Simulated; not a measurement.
# Sb6AgSn, r2SCAN with spin-orbit coupling: a self-consistent calculation at fixed positions

Program: an electronic-structure code (development build), plane waves with its own PAW datasets. The cell is a known structure type with other elements put in, at an estimated volume. It was generated, and needn't be a real material.

## Input

Lengths are in Å, energies in eV and positions fractional. Keys for the starting density, mixing and convergence are left out.

```yaml
crystal:
  lattice:
    - [6.460653, 0.0, 0.0]
    - [-3.13976, 5.715915, 0.0]
    - [0.085426, -3.408789, 6.104175]
  atoms:
    - { symbol: Sb, position: [0.2508, 0.8537, 0.7367] }
    - { symbol: Sb, position: [0.7492, 0.1463, 0.2633] }
    - { symbol: Sb, position: [0.5758, 0.4399, 0.7232] }
    - { symbol: Sb, position: [0.4242, 0.5601, 0.2768] }
    - { symbol: Sb, position: [0.8644, 0.1243, 0.7376] }
    - { symbol: Sb, position: [0.1356, 0.8757, 0.2624] }
    - { symbol: Ag, position: [0.0, 0.0, 0.0] }
    - { symbol: Sn, position: [0.5, 0.0, 0.5] }
kpoints:
  mp_grid: { grid: [4, 4, 3], shift: [0.0, 0.5, 0.0] }
magnetization:
  noncollinear: true
  spin_orbit: true
scf:
  occupations: { method: gaussian, width: 0.2141 }
hamiltonian:
  pseudopotentials: { kind: paw_fr }
  xc: r2scan
basis:
  ecutwfc: 500
```

## Result

- Free energy: -52542.9152 eV per cell, -6567.8644 eV per atom (its zero depends on the PAW datasets)
- Energy extrapolated to zero smearing: -52542.8603 eV per cell
- Valence electrons: 123
- k-points at the start of the run: 24
- Spin: spinor wavefunctions, with every site's spin moment under 0.01 μB

Electrons near each atom are the smooth valence density's integral over a sphere (radii in Å: Sb 1.40, Ag 1.40, Sn 1.40). The spheres may overlap, only waves up to 11 Å⁻¹ are summed, and the values aren't ionic charges.

| Atom | Electrons |
|---|---|
| Sb 1 | 13.17 |
| Sb 2 | 13.17 |
| Sb 3 | 13.15 |
| Sb 4 | 13.15 |
| Sb 5 | 13.18 |
| Sb 6 | 13.18 |
| Ag 7 | 18.37 |
| Sn 8 | 13.44 |

Long-wave Fourier components of the smooth valence density, as its integral over the cell times exp(-iG·r), in electrons:

| h k l | d, Å | Re | Im |
|---|---|---|---|
| 0 0 1 | 6.104 | -3.41 | 0.00 |
| 1 0 0 | 5.485 | -0.79 | 0.00 |
| 0 1 -1 | 5.347 | -0.45 | 0.00 |
| 0 1 0 | 4.990 | 36.5 | 0.00 |
| 1 -1 1 | 4.742 | 34.0 | 0.00 |
| 1 0 -1 | 4.702 | 33.7 | 0.00 |
| 1 0 1 | 3.653 | 21.5 | 0.00 |
| 1 -1 -1 | 3.563 | 15.6 | 0.00 |
| 0 1 -2 | 3.461 | 16.6 | 0.00 |
| 1 1 -1 | 3.297 | 4.26 | 0.00 |
| 1 -2 1 | 3.256 | -9.33 | 0.00 |
| 2 -1 0 | 3.229 | -8.55 | 0.00 |
| 0 1 1 | 3.178 | 10.6 | 0.00 |
| 0 0 2 | 3.052 | -31.3 | 0.00 |

This state isn't known to be the ground state.
